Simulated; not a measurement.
# Y2Ge2Al2, a composed functional: a self-consistent calculation at fixed positions

Program: an electronic-structure code (development build), plane waves with its own PAW datasets. The cell is strained, with displaced atoms. It was generated, and needn't be a real material.

## Input

Lengths are in Å, energies in eV and positions fractional. Keys for the starting density, mixing and convergence are left out.

```yaml
crystal:
  lattice:
    - [4.050001, -0.071904, -0.035843]
    - [2.117667, -5.180623, 0.121935]
    - [0.051013, 0.154448, -5.561479]
  atoms:
    - { symbol: "Y", position: [0.288018, 0.398637, 0.738543] }
    - { symbol: "Y", position: [0.684979, 0.620011, 0.261422] }
    - { symbol: Ge, position: [0.615059, 0.764437, 0.751449] }
    - { symbol: Ge, position: [0.378658, 0.214328, 0.23958] }
    - { symbol: Al, position: [0.003398, 0.016636, 0.994509] }
    - { symbol: Al, position: [0.015615, 0.006596, 0.500242] }
kpoints:
  mp_grid: { grid: [5, 4, 3], shift: [0.0, 0.0, 0.5] }
magnetization:
  spin_polarized: false
scf:
  occupations: { method: fermi_dirac }
  lower_state_search: "off"
hamiltonian:
  pseudopotentials: { kind: paw }
  xc: { exchange: r2scan, correlation: pbe }
basis:
  ecutwfc: 500
```

## Result

- Free energy: -17408.0558 eV per cell, -2901.3426 eV per atom (its zero depends on the PAW datasets)
- Energy extrapolated to zero smearing: -17408.0205 eV per cell
- Valence electrons: 56
- k-points at the start of the run: 31
- Spin: not polarised

Electrons near each atom are the smooth valence density's integral over a sphere (radii in Å: Y 1.40, Ge 1.40, Al 1.40). The spheres may overlap, only waves up to 11 Å⁻¹ are summed, and the values aren't ionic charges.

| Atom | Electrons |
|---|---|
| Y 1 | 8.96 |
| Y 2 | 8.95 |
| Ge 3 | 13.26 |
| Ge 4 | 13.26 |
| Al 5 | 2.17 |
| Al 6 | 2.12 |

Long-wave Fourier components of the smooth valence density, as its integral over the cell times exp(-iG·r), in electrons:

| h k l | d, Å | Re | Im |
|---|---|---|---|
| 0 0 1 | 5.554 | -0.33 | 0.10 |
| 0 1 0 | 5.136 | -5.35 | 0.74 |
| 0 1 -1 | 3.880 | 14.0 | 1.21 |
| 1 1 0 | 3.813 | -19.9 | -1.92 |
| 1 0 0 | 3.720 | -18.1 | -0.80 |
| 0 1 1 | 3.671 | -12.1 | -2.58 |
| 1 1 -1 | 3.147 | -2.53 | -0.51 |
| 1 0 1 | 3.146 | -3.52 | 0.33 |
| 1 1 1 | 3.141 | 1.90 | 1.15 |
| 1 0 -1 | 3.038 | 3.10 | -0.93 |
| 0 0 2 | 2.777 | -27.3 | -1.03 |
| 1 2 0 | 2.663 | 17.2 | 1.00 |
| 1 -1 0 | 2.568 | 17.2 | 0.58 |
| 0 2 0 | 2.568 | -14.9 | -2.46 |

This state isn't known to be the ground state.
